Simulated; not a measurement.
# Gd2Tl6, PBEsol: a self-consistent calculation at fixed positions

Program: an electronic-structure code (development build), plane waves with its own PAW datasets. The cell matches entry 1523857 of the Crystallography Open Database, at 1.037 times its volume per atom.

## Input

Lengths are in Å, energies in eV and positions fractional. Keys for the starting density, mixing and convergence are left out.

```yaml
crystal:
  lattice:
    - [4.74655986, 4.74655986, 0.0]
    - [0.0, 4.74655986, 4.74655986]
    - [4.74655986, 0.0, 4.74655986]
  atoms:
    - { symbol: Gd, position: [0.0, 0.0, 0.0], spin: 7.0 }
    - { symbol: Gd, position: [0.5, 0.5, 0.5], spin: -7.0 }
    - { symbol: Tl, position: [0.0, 0.5, 0.0] }
    - { symbol: Tl, position: [0.5, 0.0, 0.5] }
    - { symbol: Tl, position: [0.0, 0.0, 0.5] }
    - { symbol: Tl, position: [0.5, 0.5, 0.0] }
    - { symbol: Tl, position: [0.0, 0.5, 0.5] }
    - { symbol: Tl, position: [0.5, 0.0, 0.0] }
kpoints:
  mp_grid: { grid: [4, 4, 4], shift: [0.0, 0.0, 0.0] }
magnetization:
  spin_polarized: true
scf:
  occupations: { method: fermi_dirac }
hamiltonian:
  pseudopotentials: { kind: paw }
  xc: pbesol
basis:
  ecutwfc: 420
```

## Result

- Free energy: -86232.6756 eV per cell, -10779.0845 eV per atom (its zero depends on the PAW datasets)
- Energy extrapolated to zero smearing: -86232.5543 eV per cell
- Valence electrons: 114
- k-points at the start of the run: 8
- Spin: collinear
- Total spin moment of the cell: about 0.0 μB

Electrons near each atom are the smooth valence density's integral over a sphere (radii in Å: Gd 1.40, Tl 1.40). The spheres may overlap, only waves up to 11 Å⁻¹ are summed, and the values aren't ionic charges. The spin moments are the program's own, from other spheres that don't overlap.

| Atom | Electrons | Spin moment, μB |
|---|---|---|
| Gd 1 | 15.68 | 6.97 |
| Gd 2 | 15.68 | -6.97 |
| Tl 3 | 11.33 | 0.00 |
| Tl 4 | 11.33 | 0.00 |
| Tl 5 | 11.33 | 0.00 |
| Tl 6 | 11.33 | 0.00 |
| Tl 7 | 11.33 | 0.00 |
| Tl 8 | 11.33 | 0.00 |

Long-wave Fourier components of the smooth valence density, as its integral over the cell times exp(-iG·r), in electrons:

| h k l | d, Å | Re | Im |
|---|---|---|---|
| 0 1 1 | 4.747 | 8.19 | 0.00 |
| 1 0 1 | 4.747 | 8.19 | 0.00 |
| 1 1 0 | 4.747 | 8.19 | 0.00 |
| 0 1 -1 | 3.356 | 7.11 | 0.00 |
| 1 0 -1 | 3.356 | 7.11 | 0.00 |
| 1 1 2 | 3.356 | 7.11 | 0.00 |
| 1 2 1 | 3.356 | 7.11 | 0.00 |
| 1 -1 0 | 3.356 | 7.11 | 0.00 |
| 2 1 1 | 3.356 | 7.11 | 0.00 |
| 0 0 2 | 2.740 | 56.2 | 0.00 |
| 0 2 0 | 2.740 | 56.2 | 0.00 |
| 2 0 0 | 2.740 | 56.2 | 0.00 |
| 2 2 2 | 2.740 | 56.2 | 0.00 |
| 0 2 2 | 2.373 | 46.9 | 0.00 |

This state isn't known to be the ground state.
